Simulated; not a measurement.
# Cs2Pd4F10, r2SCAN: a self-consistent calculation at fixed positions

Program: an electronic-structure code (development build), plane waves with its own PAW datasets. The cell is strained, with displaced atoms. It was generated, and needn't be a real material.

## Input

Lengths are in Å, energies in eV and positions fractional. Keys for the starting density, mixing and convergence are left out.

```yaml
crystal:
  lattice:
    - [-3.300344, 4.019381, 5.471843]
    - [6.54425, -0.011032, -0.026002]
    - [3.28696, 4.038449, -5.493897]
  atoms:
    - { symbol: Cs, position: [0.642298, 0.386759, 0.868371] }
    - { symbol: Cs, position: [0.36067, 0.625548, 0.141872] }
    - { symbol: Pd, position: [0.972371, 0.959986, 0.989556] }
    - { symbol: Pd, position: [0.512015, 0.011155, 0.499875] }
    - { symbol: Pd, position: [0.996418, 0.025025, 0.484042] }
    - { symbol: Pd, position: [0.96304, 0.481004, 0.463662] }
    - { symbol: F, position: [0.326623, 0.083145, 0.171913] }
    - { symbol: F, position: [0.656446, 0.907899, 0.843089] }
    - { symbol: F, position: [0.047623, 0.38484, 0.809859] }
    - { symbol: F, position: [0.721098, 0.89871, 0.451381] }
    - { symbol: F, position: [0.960822, 0.15381, 0.175241] }
    - { symbol: F, position: [0.323089, 0.607865, 0.54604] }
    - { symbol: F, position: [0.932197, 0.597918, 0.214487] }
    - { symbol: F, position: [0.29206, 0.149155, 0.545555] }
    - { symbol: F, position: [0.027807, 0.886163, 0.797506] }
    - { symbol: F, position: [0.678444, 0.386092, 0.438732] }
kpoints:
  mp_grid: { grid: [3, 3, 3], shift: [0.5, 0.0, 0.5] }
magnetization:
  spin_polarized: false
scf:
  occupations: { method: fermi_dirac }
  lower_state_search: "off"
hamiltonian:
  pseudopotentials: { kind: paw }
  xc: r2scan
basis:
  ecutwfc: 500
```

## Result

- Free energy: -47408.5669 eV per cell, -2963.0354 eV per atom (its zero depends on the PAW datasets)
- Energy extrapolated to zero smearing: -47408.3878 eV per cell
- Valence electrons: 160
- k-points at the start of the run: 14
- Spin: not polarised

Electrons near each atom are the smooth valence density's integral over a sphere (radii in Å: Cs 1.40, Pd 1.40, F 0.96). The spheres may overlap, only waves up to 11 Å⁻¹ are summed, and the values aren't ionic charges.

| Atom | Electrons |
|---|---|
| Cs 1 | 6.68 |
| Cs 2 | 6.68 |
| Pd 3 | 17.01 |
| Pd 4 | 16.82 |
| Pd 5 | 17.66 |
| Pd 6 | 18.06 |
| F 7 | 6.64 |
| F 8 | 6.67 |
| F 9 | 6.64 |
| F 10 | 6.79 |
| F 11 | 6.67 |
| F 12 | 6.64 |
| F 13 | 6.95 |
| F 14 | 6.72 |
| F 15 | 6.73 |
| F 16 | 6.74 |

Long-wave Fourier components of the smooth valence density, as its integral over the cell times exp(-iG·r), in electrons:

| h k l | d, Å | Re | Im |
|---|---|---|---|
| 0 0 1 | 6.505 | -32.4 | -5.29 |
| 1 0 0 | 6.471 | 32.7 | 8.97 |
| 1 -1 -1 | 5.636 | 30.1 | -6.43 |
| 0 1 0 | 5.596 | 29.9 | -4.19 |
| 1 0 -1 | 5.470 | 10.4 | 2.01 |
| 1 -1 0 | 5.088 | 2.72 | 1.89 |
| 0 1 1 | 5.071 | -1.75 | 12.9 |
| 1 0 1 | 4.029 | 8.61 | -4.20 |
| 1 -1 -2 | 3.737 | 3.37 | 5.98 |
| 2 -1 -1 | 3.731 | -2.95 | 2.87 |
| 0 1 -1 | 3.720 | 4.32 | 3.99 |
| 1 1 0 | 3.701 | -3.33 | -0.41 |
| 1 0 -2 | 3.329 | 28.1 | -3.07 |
| 2 0 -1 | 3.315 | -26.6 | -1.39 |

This state isn't known to be the ground state.
